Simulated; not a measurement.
# SrZn2Er2, a composed functional +U: a self-consistent calculation at fixed positions

Program: an electronic-structure code (development build), plane waves with its own PAW datasets. The cell is a known structure type with other elements put in, at an estimated volume. It was generated, and needn't be a real material.

## Input

Lengths are in Å, energies in eV and positions fractional. Keys for the starting density, mixing and convergence are left out.

```yaml
crystal:
  lattice:
    - [2.22897893, 3.86070207, 0.0]
    - [-2.22897893, 3.86070207, 0.0]
    - [0.0, 0.0, 7.40500129]
  atoms:
    - { symbol: Sr, position: [0.0, 0.0, 0.0] }
    - { symbol: Zn, position: [0.3333, 0.3334, 0.6308] }
    - { symbol: Zn, position: [0.6667, 0.6666, 0.3692] }
    - { symbol: Er, position: [0.3333, 0.3334, 0.2508] }
    - { symbol: Er, position: [0.6667, 0.6666, 0.7492] }
kpoints:
  mp_grid: { grid: [5, 5, 3], shift: [0.0, 0.0, 0.0] }
magnetization:
  spin_polarized: false
scf:
  occupations: { method: fermi_dirac, width: 0.0619 }
hamiltonian:
  pseudopotentials: { kind: paw }
  xc:
    exchange: { pbe: { weight: 1.0, kappa: 0.719, mu: 0.2685 } }
    correlation: pbe
  hubbard: { projectors: atomic, sites: [{ species: Er, l: f, u_eff: 7.37 }] }
basis:
  ecutwfc: 420
```

## Result

- Free energy: -34529.0300 eV per cell, -6905.8060 eV per atom (its zero depends on the PAW datasets)
- Energy extrapolated to zero smearing: -34528.9974 eV per cell
- Valence electrons: 78
- k-points at the start of the run: 24
- Spin: not polarised

Electrons near each atom are the smooth valence density's integral over a sphere (radii in Å: Sr 1.40, Zn 1.40, Er 1.40). The spheres may overlap, only waves up to 11 Å⁻¹ are summed, and the values aren't ionic charges.

| Atom | Electrons |
|---|---|
| Sr 1 | 8.21 |
| Zn 2 | 11.31 |
| Zn 3 | 11.31 |
| Er 4 | 20.24 |
| Er 5 | 20.24 |

Eigenvalues of the Hubbard occupation matrices (for one spin):

- Er 4 4f: 0.00 0.99 0.99 0.99 0.99 0.99 0.99
- Er 5 4f: 0.00 0.99 0.99 0.99 0.99 0.99 0.99

Long-wave Fourier components of the smooth valence density, as its integral over the cell times exp(-iG·r), in electrons:

| h k l | d, Å | Re | Im |
|---|---|---|---|
| 0 0 1 | 7.405 | -7.01 | 0.00 |
| 0 1 0 | 3.861 | -20.4 | 0.00 |
| 1 1 0 | 3.861 | -20.4 | 0.00 |
| 1 0 0 | 3.861 | -20.4 | 0.00 |
| 0 0 2 | 3.703 | -28.4 | 0.00 |
| 0 1 1 | 3.423 | -4.40 | 0.00 |
| 0 1 -1 | 3.423 | 27.2 | 0.00 |
| 1 0 1 | 3.423 | -4.41 | 0.00 |
| 1 0 -1 | 3.423 | 27.2 | 0.00 |
| 1 1 1 | 3.423 | 27.2 | 0.00 |
| 1 1 -1 | 3.423 | -4.41 | 0.00 |
| 0 1 2 | 2.672 | 4.85 | 0.00 |
| 0 1 -2 | 2.672 | 31.3 | 0.00 |
| 1 1 2 | 2.672 | 31.3 | 0.00 |

This state isn't known to be the ground state.
